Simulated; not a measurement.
# SrGaHSi, PBE: a self-consistent calculation at fixed positions

Program: an electronic-structure code (development build), plane waves with its own PAW datasets. The cell matches entry 4124020 of the Crystallography Open Database, at 1.025 times its volume per atom.

## Input

Lengths are in Å, energies in eV and positions fractional. Keys for the starting density, mixing and convergence are left out.

```yaml
crystal:
  lattice:
    - [2.111176, 3.656663, 0.0]
    - [-2.111176, 3.656663, 0.0]
    - [0.0, 0.0, 5.043413]
  atoms:
    - { symbol: Sr, position: [0.0, 0.0, 0.0] }
    - { symbol: Ga, position: [0.6667, 0.6666, 0.5494] }
    - { symbol: H, position: [0.6667, 0.6666, 0.9031] }
    - { symbol: Si, position: [0.3333, 0.3334, 0.4444] }
kpoints:
  mp_grid: { grid: [5, 5, 4], shift: [0.0, 0.0, 0.5] }
magnetization:
  spin_polarized: false
scf:
  occupations: { method: fermi_dirac }
  lower_state_search: "off"
hamiltonian:
  pseudopotentials: { kind: paw }
  xc: pbe
basis:
  ecutwfc: 420
```

## Result

- Free energy: -7980.5434 eV per cell, -1995.1358 eV per atom (its zero depends on the PAW datasets)
- Energy extrapolated to zero smearing: -7980.5423 eV per cell
- Valence electrons: 28
- k-points at the start of the run: 30
- Spin: not polarised

Electrons near each atom are the smooth valence density's integral over a sphere (radii in Å: Sr 1.40, Ga 1.40, H 0.66, Si 1.40). The spheres may overlap, only waves up to 11 Å⁻¹ are summed, and the values aren't ionic charges.

| Atom | Electrons |
|---|---|
| Sr 1 | 8.03 |
| Ga 2 | 12.20 |
| H 3 | 0.67 |
| Si 4 | 3.30 |

Long-wave Fourier components of the smooth valence density, as its integral over the cell times exp(-iG·r), in electrons:

| h k l | d, Å | Re | Im |
|---|---|---|---|
| 0 0 1 | 5.043 | -5.18 | 3.01 |
| 0 1 0 | 3.657 | -0.68 | 7.82 |
| 1 0 0 | 3.657 | -0.67 | 7.82 |
| 1 1 0 | 3.657 | -0.67 | -7.82 |
| 0 1 1 | 2.960 | 5.95 | -7.46 |
| 0 1 -1 | 2.960 | 12.1 | -4.69 |
| 1 0 1 | 2.960 | 5.94 | -7.46 |
| 1 0 -1 | 2.960 | 12.1 | -4.70 |
| 1 1 1 | 2.960 | 12.1 | 4.70 |
| 1 1 -1 | 2.960 | 5.94 | 7.46 |
| 0 0 2 | 2.522 | 10.9 | -3.86 |
| 1 2 0 | 2.111 | 10.4 | 0.00 |
| 1 -1 0 | 2.111 | 10.4 | 0.00 |
| 2 1 0 | 2.111 | 10.4 | 0.00 |

This state isn't known to be the ground state.
